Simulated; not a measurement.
# Pt3Er3In3, PBE: a self-consistent calculation at fixed positions

Program: an electronic-structure code (development build), plane waves with its own PAW datasets. The cell is disordered. It was generated, and needn't be a real material.

## Input

Lengths are in Å, energies in eV and positions fractional. Keys for the starting density, mixing and convergence are left out.

```yaml
crystal:
  lattice:
    - [7.077834, -0.316532, 0.807169]
    - [1.656096, 4.436255, -0.381377]
    - [0.982482, 0.154842, 6.337985]
  atoms:
    - { symbol: Pt, position: [0.809422, 0.035918, 0.624418] }
    - { symbol: Pt, position: [0.487604, 0.814595, 0.876365] }
    - { symbol: Er, position: [0.512538, 0.502354, 0.474394] }
    - { symbol: Er, position: [0.908412, 0.670875, 0.209659] }
    - { symbol: Er, position: [0.200182, 0.028979, 0.306034] }
    - { symbol: Pt, position: [0.0843, 0.53514, 0.620415] }
    - { symbol: In, position: [0.316264, 0.390493, 0.915362] }
    - { symbol: In, position: [0.652505, 0.174535, 0.044106] }
    - { symbol: In, position: [0.049291, 0.112933, 0.877631] }
kpoints:
  mp_grid: { grid: [3, 4, 3], shift: [0.0, 0.0, 0.5] }
magnetization:
  spin_polarized: false
scf:
  occupations: { method: fermi_dirac }
  lower_state_search: "off"
hamiltonian:
  pseudopotentials: { kind: paw }
  xc: pbe
basis:
  ecutwfc: 420
```

## Result

- Free energy: -90622.9593 eV per cell, -10069.2177 eV per atom (its zero depends on the PAW datasets)
- Energy extrapolated to zero smearing: -90622.1269 eV per cell
- Valence electrons: 159
- k-points at the start of the run: 19
- Spin: not polarised

Electrons near each atom are the smooth valence density's integral over a sphere (radii in Å: Pt 1.40, Er 1.40, In 1.40). The spheres may overlap, only waves up to 11 Å⁻¹ are summed, and the values aren't ionic charges.

| Atom | Electrons |
|---|---|
| Pt 1 | 17.03 |
| Pt 2 | 17.04 |
| Er 3 | 20.11 |
| Er 4 | 20.11 |
| Er 5 | 20.09 |
| Pt 6 | 17.04 |
| In 7 | 11.86 |
| In 8 | 11.78 |
| In 9 | 11.74 |

Long-wave Fourier components of the smooth valence density, as its integral over the cell times exp(-iG·r), in electrons:

| h k l | d, Å | Re | Im |
|---|---|---|---|
| 1 0 0 | 6.548 | 6.40 | -5.45 |
| 0 0 1 | 6.166 | -4.18 | 3.32 |
| 1 0 1 | 5.274 | -7.16 | -9.28 |
| 0 1 0 | 4.521 | 1.23 | 4.03 |
| 1 1 0 | 4.407 | 4.54 | 7.05 |
| 1 0 -1 | 3.974 | -4.04 | 8.04 |
| 0 1 -1 | 3.809 | 7.84 | -2.67 |
| 1 1 1 | 3.768 | -26.3 | 1.79 |
| 0 1 1 | 3.502 | 22.3 | -4.68 |
| 1 1 -1 | 3.426 | -6.64 | -9.53 |
| 2 0 1 | 3.292 | 1.48 | 18.3 |
| 1 -1 0 | 3.279 | 15.6 | 1.69 |
| 2 0 0 | 3.274 | 16.0 | -4.20 |
| 1 -1 1 | 3.173 | -59.1 | -6.88 |

This state isn't known to be the ground state.
